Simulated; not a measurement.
# InLu3N, PBE: a self-consistent calculation at fixed positions

Program: an electronic-structure code (development build), plane waves with its own PAW datasets. The cell is disordered. It was generated, and needn't be a real material.

## Input

Lengths are in Å, energies in eV and positions fractional. Keys for the starting density, mixing and convergence are left out.

```yaml
crystal:
  lattice:
    - [5.03365, 0.000901, -0.405129]
    - [-0.576467, 4.281585, -0.878381]
    - [-0.154936, -0.736643, 5.317095]
  atoms:
    - { symbol: In, position: [0.584004, 0.605689, 0.474793] }
    - { symbol: Lu, position: [0.544999, 0.834911, 0.032361] }
    - { symbol: Lu, position: [0.077168, 0.231022, 0.977504] }
    - { symbol: Lu, position: [0.094105, 0.893742, 0.394901] }
    - { symbol: "N", position: [0.533806, 0.209832, 0.638152] }
kpoints:
  mp_grid: { grid: [4, 5, 4], shift: [0.5, 0.5, 0.0] }
magnetization:
  spin_polarized: false
scf:
  occupations: { method: fermi_dirac }
  lower_state_search: "off"
hamiltonian:
  pseudopotentials: { kind: paw }
  xc: pbe
basis:
  ecutwfc: 420
```

## Result

- Free energy: -50176.6997 eV per cell, -10035.3399 eV per atom (its zero depends on the PAW datasets)
- Energy extrapolated to zero smearing: -50176.6283 eV per cell
- Valence electrons: 93
- k-points at the start of the run: 40
- Spin: not polarised

Electrons near each atom are the smooth valence density's integral over a sphere (radii in Å: In 1.40, Lu 1.40, N 1.02). The spheres may overlap, only waves up to 11 Å⁻¹ are summed, and the values aren't ionic charges.

| Atom | Electrons |
|---|---|
| In 1 | 11.71 |
| Lu 2 | 22.99 |
| Lu 3 | 22.96 |
| Lu 4 | 23.08 |
| N 5 | 4.55 |

Long-wave Fourier components of the smooth valence density, as its integral over the cell times exp(-iG·r), in electrons:

| h k l | d, Å | Re | Im |
|---|---|---|---|
| 0 0 1 | 5.014 | 12.0 | -12.8 |
| 1 0 0 | 4.956 | 2.86 | -9.70 |
| 0 1 0 | 4.114 | 21.7 | 11.7 |
| 0 1 -1 | 3.905 | -11.0 | -6.14 |
| 1 0 -1 | 3.834 | 0.59 | 5.25 |
| 1 -1 0 | 3.446 | 18.3 | 13.2 |
| 1 0 1 | 3.280 | -7.67 | -5.07 |
| 1 -1 1 | 3.114 | -11.4 | 41.6 |
| 1 1 -1 | 3.023 | -31.4 | -14.2 |
| 1 1 0 | 2.943 | 1.18 | -29.7 |
| 0 1 1 | 2.751 | 19.1 | -20.1 |
| 1 -1 -1 | 2.628 | 1.26 | 43.5 |
| 0 1 -2 | 2.568 | 10.9 | -2.69 |
| 0 0 2 | 2.507 | 37.9 | 12.1 |

This state isn't known to be the ground state.
